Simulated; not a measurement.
# Pd5Rb, PBEsol: a self-consistent calculation at fixed positions

Program: an electronic-structure code (development build), plane waves with its own PAW datasets. The cell is a known structure type with other elements put in, then strained and with its atoms displaced. It was generated, and needn't be a real material.

## Input

Lengths are in Å, energies in eV and positions fractional. Keys for the starting density, mixing and convergence are left out.

```yaml
crystal:
  lattice:
    - [5.423689, -0.025804, -0.024995]
    - [-2.734191, 4.676352, -0.0244]
    - [-0.019301, -0.032901, 4.224084]
  atoms:
    - { symbol: Pd, position: [0.331889, 0.696719, 0.981807] }
    - { symbol: Pd, position: [0.649267, 0.344453, 0.960479] }
    - { symbol: Pd, position: [0.480057, 0.99246, 0.522356] }
    - { symbol: Pd, position: [0.515308, 0.547481, 0.499336] }
    - { symbol: Pd, position: [0.016259, 0.517769, 0.525224] }
    - { symbol: Rb, position: [0.981644, 0.948892, 0.934467] }
kpoints:
  mp_grid: { grid: [4, 4, 4], shift: [0.0, 0.5, 0.0] }
magnetization:
  spin_polarized: false
scf:
  occupations: { method: methfessel_paxton, width: 0.16 }
  lower_state_search: "off"
hamiltonian:
  pseudopotentials: { kind: paw }
  xc: pbesol
basis:
  ecutwfc: 420
```

## Result

- Free energy: -37747.7003 eV per cell, -6291.2834 eV per atom (its zero depends on the PAW datasets)
- Energy extrapolated to zero smearing: -37747.7001 eV per cell
- Valence electrons: 99
- k-points at the start of the run: 32
- Spin: not polarised

Electrons near each atom are the smooth valence density's integral over a sphere (radii in Å: Pd 1.40, Rb 1.40). The spheres may overlap, only waves up to 11 Å⁻¹ are summed, and the values aren't ionic charges.

| Atom | Electrons |
|---|---|
| Pd 1 | 17.56 |
| Pd 2 | 17.41 |
| Pd 3 | 17.57 |
| Pd 4 | 17.46 |
| Pd 5 | 17.49 |
| Rb 6 | 7.64 |

Long-wave Fourier components of the smooth valence density, as its integral over the cell times exp(-iG·r), in electrons:

| h k l | d, Å | Re | Im |
|---|---|---|---|
| 1 -1 0 | 4.708 | -23.8 | -2.43 |
| 1 0 0 | 4.669 | -24.6 | -2.18 |
| 0 1 0 | 4.663 | -21.3 | 10.4 |
| 0 0 1 | 4.224 | -9.06 | 11.7 |
| 1 0 -1 | 3.157 | 4.19 | 1.46 |
| 0 1 -1 | 3.155 | 4.47 | -1.96 |
| 1 -1 -1 | 3.144 | 1.76 | -0.39 |
| 1 -1 1 | 3.144 | 6.34 | -8.05 |
| 1 0 1 | 3.108 | 2.14 | 0.57 |
| 0 1 1 | 3.106 | 5.03 | -3.17 |
| 2 -1 0 | 2.712 | 13.3 | 6.89 |
| 1 -2 0 | 2.708 | 13.7 | 0.74 |
| 1 1 0 | 2.686 | 13.1 | -3.62 |
| 2 -2 0 | 2.354 | 20.9 | 0.92 |

This state isn't known to be the ground state.
